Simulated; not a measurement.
# Fe2Sb2, PBE: a self-consistent calculation at fixed positions

Program: an electronic-structure code (development build), plane waves with its own PAW datasets. The cell is a known structure type with other elements put in, at an estimated volume. It was generated, and needn't be a real material.

## Input

Lengths are in Å, energies in eV and positions fractional. Keys for the starting density, mixing and convergence are left out.

```yaml
crystal:
  lattice:
    - [5.49501283, 2.74750642, 2.74750642]
    - [2.74750642, 5.49501283, 2.74750642]
    - [2.74750642, 2.74750642, 5.49501283]
  atoms:
    - { symbol: Fe, position: [0.0, 0.0, 0.0], spin: 5.0 }
    - { symbol: Fe, position: [0.5, 0.5, 0.5], spin: 5.0 }
    - { symbol: Sb, position: [0.25, 0.25, 0.25] }
    - { symbol: Sb, position: [0.75, 0.75, 0.75] }
kpoints:
  mp_grid: { grid: [5, 5, 5], shift: [0.0, 0.0, 0.0] }
magnetization:
  spin_polarized: true
scf:
  occupations: { method: gaussian, width: 0.041 }
hamiltonian:
  pseudopotentials: { kind: paw }
  xc: pbe
basis:
  ecutwfc: 420
```

## Result

- Free energy: -21928.1035 eV per cell, -5482.0259 eV per atom (its zero depends on the PAW datasets)
- Energy extrapolated to zero smearing: -21928.1009 eV per cell
- Valence electrons: 62
- k-points at the start of the run: 63 (the crystal's symmetry wasn't imposed)
- Spin: collinear
- Total spin moment of the cell: about 5.3 μB

Electrons near each atom are the smooth valence density's integral over a sphere (radii in Å: Fe 1.40, Sb 1.40). The spheres may overlap, only waves up to 11 Å⁻¹ are summed, and the values aren't ionic charges. The spin moments are the program's own, from other spheres that don't overlap.

| Atom | Electrons | Spin moment, μB |
|---|---|---|
| Fe 1 | 15.37 | 2.65 |
| Fe 2 | 15.36 | 2.72 |
| Sb 3 | 13.15 | -0.05 |
| Sb 4 | 13.15 | -0.05 |

Long-wave Fourier components of the smooth valence density, as its integral over the cell times exp(-iG·r), in electrons:

| h k l | d, Å | Re | Im |
|---|---|---|---|
| 0 1 0 | 3.314 | 0.02 | 0.00 |
| 0 0 1 | 3.314 | 0.02 | 0.00 |
| 2 2 2 | 3.172 | 4.96 | 0.00 |
| 1 0 1 | 3.172 | 4.95 | 0.00 |
| 1 1 0 | 3.172 | 4.95 | 0.00 |
| 0 1 1 | 3.172 | 4.96 | 0.00 |
| 2 1 1 | 2.748 | 37.9 | 0.00 |
| 1 1 2 | 2.748 | 37.9 | 0.00 |
| 1 2 1 | 2.748 | 37.9 | 0.00 |
| 1 2 2 | 2.521 | -0.03 | 0.00 |
| 3 2 3 | 1.943 | 27.6 | 0.00 |
| 3 3 2 | 1.943 | 27.6 | 0.00 |
| 2 3 3 | 1.943 | 27.6 | 0.00 |
| 0 1 -1 | 1.943 | 27.7 | 0.00 |

This state isn't known to be the ground state.
